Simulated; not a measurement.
# AgMgSb, PBE: a self-consistent calculation at fixed positions

Program: an electronic-structure code (development build), plane waves with its own PAW datasets. The cell matches entry 1543079 of the Crystallography Open Database, at 0.981 times its volume per atom.

## Input

Lengths are in Å, energies in eV and positions fractional. Keys for the starting density, mixing and convergence are left out.

```yaml
crystal:
  lattice:
    - [0.0, 3.329089, 3.329089]
    - [3.329089, 0.0, 3.329089]
    - [3.329089, 3.329089, 0.0]
  atoms:
    - { symbol: Ag, position: [0.25, 0.25, 0.25] }
    - { symbol: Mg, position: [0.5, 0.5, 0.5] }
    - { symbol: Sb, position: [0.0, 0.0, 0.0] }
kpoints:
  mp_grid: { grid: [5, 5, 5], shift: [0.0, 0.0, 0.0] }
magnetization:
  spin_polarized: false
scf:
  occupations: { method: fermi_dirac }
  lower_state_search: "off"
hamiltonian:
  pseudopotentials: { kind: paw }
  xc: pbe
basis:
  ecutwfc: 420
```

## Result

- Free energy: -15999.4903 eV per cell, -5333.1634 eV per atom (its zero depends on the PAW datasets)
- Energy extrapolated to zero smearing: -15999.4784 eV per cell
- Valence electrons: 44
- k-points at the start of the run: 10
- Spin: not polarised

Electrons near each atom are the smooth valence density's integral over a sphere (radii in Å: Ag 1.40, Mg 1.40, Sb 1.40). The spheres may overlap, only waves up to 11 Å⁻¹ are summed, and the values aren't ionic charges.

| Atom | Electrons |
|---|---|
| Ag 1 | 18.12 |
| Mg 2 | 8.76 |
| Sb 3 | 13.08 |

Long-wave Fourier components of the smooth valence density, as the integral over the cell of the density times exp(-iG·r), in electrons:

| h k l | d, Å | Re | Im |
|---|---|---|---|
| 0 1 0 | 3.844 | 2.85 | -14.6 |
| 1 0 0 | 3.844 | 2.85 | -14.6 |
| 0 0 1 | 3.844 | 2.85 | -14.6 |
| 1 1 1 | 3.844 | 2.85 | 14.6 |
| 0 1 1 | 3.329 | 3.44 | 0.00 |
| 1 0 1 | 3.329 | 3.44 | 0.00 |
| 1 1 0 | 3.329 | 3.44 | 0.00 |
| 1 2 1 | 2.354 | 23.4 | 0.00 |
| 2 1 1 | 2.354 | 23.4 | 0.00 |
| 0 1 -1 | 2.354 | 23.4 | 0.00 |
| 1 0 -1 | 2.354 | 23.4 | 0.00 |
| 1 1 2 | 2.354 | 23.4 | 0.00 |
| 1 -1 0 | 2.354 | 23.4 | 0.00 |
| 0 2 1 | 2.007 | 0.08 | 8.31 |

This state isn't known to be the ground state.
